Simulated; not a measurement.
# SbMo, PBE with spin-orbit coupling: a self-consistent calculation at fixed positions

Program: an electronic-structure code (development build), plane waves with its own PAW datasets. The cell is a known structure type with other elements put in, then strained and with its atoms displaced. It was generated, and needn't be a real material.

## Input

Lengths are in Å, energies in eV and positions fractional. Keys for the starting density, mixing and convergence are left out.

```yaml
crystal:
  lattice:
    - [3.406854, -0.078997, -0.022102]
    - [-0.078997, 3.481278, 0.054621]
    - [-0.022102, 0.054621, 3.461541]
  atoms:
    - { symbol: Sb, position: [0.478703, 0.49795, 0.488476] }
    - { symbol: Mo, position: [0.007367, 0.995257, 0.994737] }
kpoints:
  mp_grid: { grid: [5, 5, 5], shift: [0.5, 0.5, 0.5] }
magnetization:
  noncollinear: true
  spin_orbit: true
scf:
  occupations: { method: fermi_dirac, width: 0.0102 }
hamiltonian:
  pseudopotentials: { kind: paw_fr }
  xc: pbe
basis:
  ecutwfc: 420
```

## Result

- Free energy: -11443.2726 eV per cell, -5721.6363 eV per atom (its zero depends on the PAW datasets)
- Energy extrapolated to zero smearing: -11443.2718 eV per cell
- Valence electrons: 29
- k-points at the start of the run: 63
- Spin: spinor wavefunctions, with every site's spin moment under 0.01 μB

Electrons near each atom are the smooth valence density's integral over a sphere (radii in Å: Sb 1.40, Mo 1.40). The spheres may overlap, only waves up to 11 Å⁻¹ are summed, and the values aren't ionic charges.

| Atom | Electrons |
|---|---|
| Sb 1 | 13.17 |
| Mo 2 | 12.42 |

Long-wave Fourier components of the smooth valence density, as its integral over the cell times exp(-iG·r), in electrons:

| h k l | d, Å | Re | Im |
|---|---|---|---|
| 0 1 0 | 3.477 | -1.06 | 0.14 |
| 0 0 1 | 3.460 | -1.05 | -0.43 |
| 1 0 0 | 3.404 | -1.00 | -1.73 |
| 0 1 1 | 2.492 | 13.6 | 1.02 |
| 1 -1 0 | 2.490 | 13.5 | 0.42 |
| 1 0 -1 | 2.441 | 13.2 | -0.03 |
| 0 1 -1 | 2.416 | 13.0 | -0.45 |
| 1 0 1 | 2.412 | 12.9 | 1.39 |
| 1 1 0 | 2.379 | 12.7 | 0.94 |
| 1 -1 -1 | 2.051 | -1.51 | -0.79 |
| 1 -1 1 | 1.992 | -1.42 | -1.29 |
| 1 1 1 | 1.972 | -1.40 | -1.18 |
| 1 1 -1 | 1.948 | -1.53 | -0.62 |
| 0 2 0 | 1.739 | 8.17 | 0.32 |

A later search on this cell and these settings reached a state 2.6 meV per atom lower, so the state above isn't the ground state.
